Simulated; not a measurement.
# KF6RhRb2, r2SCAN: a self-consistent calculation at fixed positions

Program: an electronic-structure code (development build), plane waves with its own PAW datasets. The cell is disordered. It was generated, and needn't be a real material.

## Input

Lengths are in Å, energies in eV and positions fractional. Keys for the starting density, mixing and convergence are left out.

```yaml
crystal:
  lattice:
    - [4.967171, -0.544095, 0.423377]
    - [-0.044806, 6.283135, 0.393198]
    - [0.668113, 0.443697, 5.749362]
  atoms:
    - { symbol: K, position: [0.206919, 0.261274, 0.175975] }
    - { symbol: F, position: [0.85699, 0.718273, 0.937371] }
    - { symbol: F, position: [0.688419, 0.230892, 0.242634] }
    - { symbol: F, position: [0.000939, 0.807109, 0.460773] }
    - { symbol: F, position: [0.064491, 0.638502, 0.116893] }
    - { symbol: F, position: [0.825806, 0.461511, 0.060301] }
    - { symbol: F, position: [0.893381, 0.961021, 0.772064] }
    - { symbol: Rh, position: [0.289077, 0.912767, 0.856278] }
    - { symbol: Rb, position: [0.722635, 0.33936, 0.663394] }
    - { symbol: Rb, position: [0.532012, 0.804992, 0.318336] }
kpoints:
  mp_grid: { grid: [4, 3, 3], shift: [0.5, 0.5, 0.0] }
magnetization:
  spin_polarized: false
scf:
  occupations: { method: methfessel_paxton, width: 0.0133 }
  lower_state_search: "off"
hamiltonian:
  pseudopotentials: { kind: paw }
  xc: r2scan
basis:
  ecutwfc: 500
```

## Result

- Free energy: -19360.6036 eV per cell, -1936.0604 eV per atom (its zero depends on the PAW datasets)
- Energy extrapolated to zero smearing: -19360.6036 eV per cell
- Valence electrons: 86
- k-points at the start of the run: 18
- Spin: not polarised

Electrons near each atom are the smooth valence density's integral over a sphere (radii in Å: K 1.40, F 0.96, Rh 1.40, Rb 1.40). The spheres may overlap, only waves up to 11 Å⁻¹ are summed, and the values aren't ionic charges.

| Atom | Electrons |
|---|---|
| K 1 | 7.89 |
| F 2 | 6.70 |
| F 3 | 6.73 |
| F 4 | 6.70 |
| F 5 | 6.78 |
| F 6 | 6.72 |
| F 7 | 6.68 |
| Rh 8 | 15.90 |
| Rb 9 | 7.49 |
| Rb 10 | 7.52 |

Long-wave Fourier components of the smooth valence density, as its integral over the cell times exp(-iG·r), in electrons:

| h k l | d, Å | Re | Im |
|---|---|---|---|
| 0 1 0 | 6.175 | 8.71 | 12.5 |
| 0 0 1 | 5.625 | 17.6 | -1.62 |
| 1 0 0 | 4.876 | 13.1 | 5.38 |
| 0 1 1 | 4.540 | -11.2 | 17.5 |
| 1 0 1 | 4.133 | 7.39 | -3.25 |
| 1 -1 0 | 4.117 | -12.4 | -22.4 |
| 0 1 -1 | 3.858 | 4.37 | -10.4 |
| 1 1 0 | 3.590 | 2.87 | -3.20 |
| 1 1 1 | 3.436 | -4.03 | 3.22 |
| 1 -1 1 | 3.434 | 2.35 | -6.07 |
| 1 0 -1 | 3.355 | 4.15 | -6.62 |
| 1 -1 -1 | 3.220 | -13.8 | -11.6 |
| 0 2 0 | 3.087 | -11.3 | 16.9 |
| 0 2 1 | 2.913 | -5.36 | 13.6 |

This state isn't known to be the ground state.
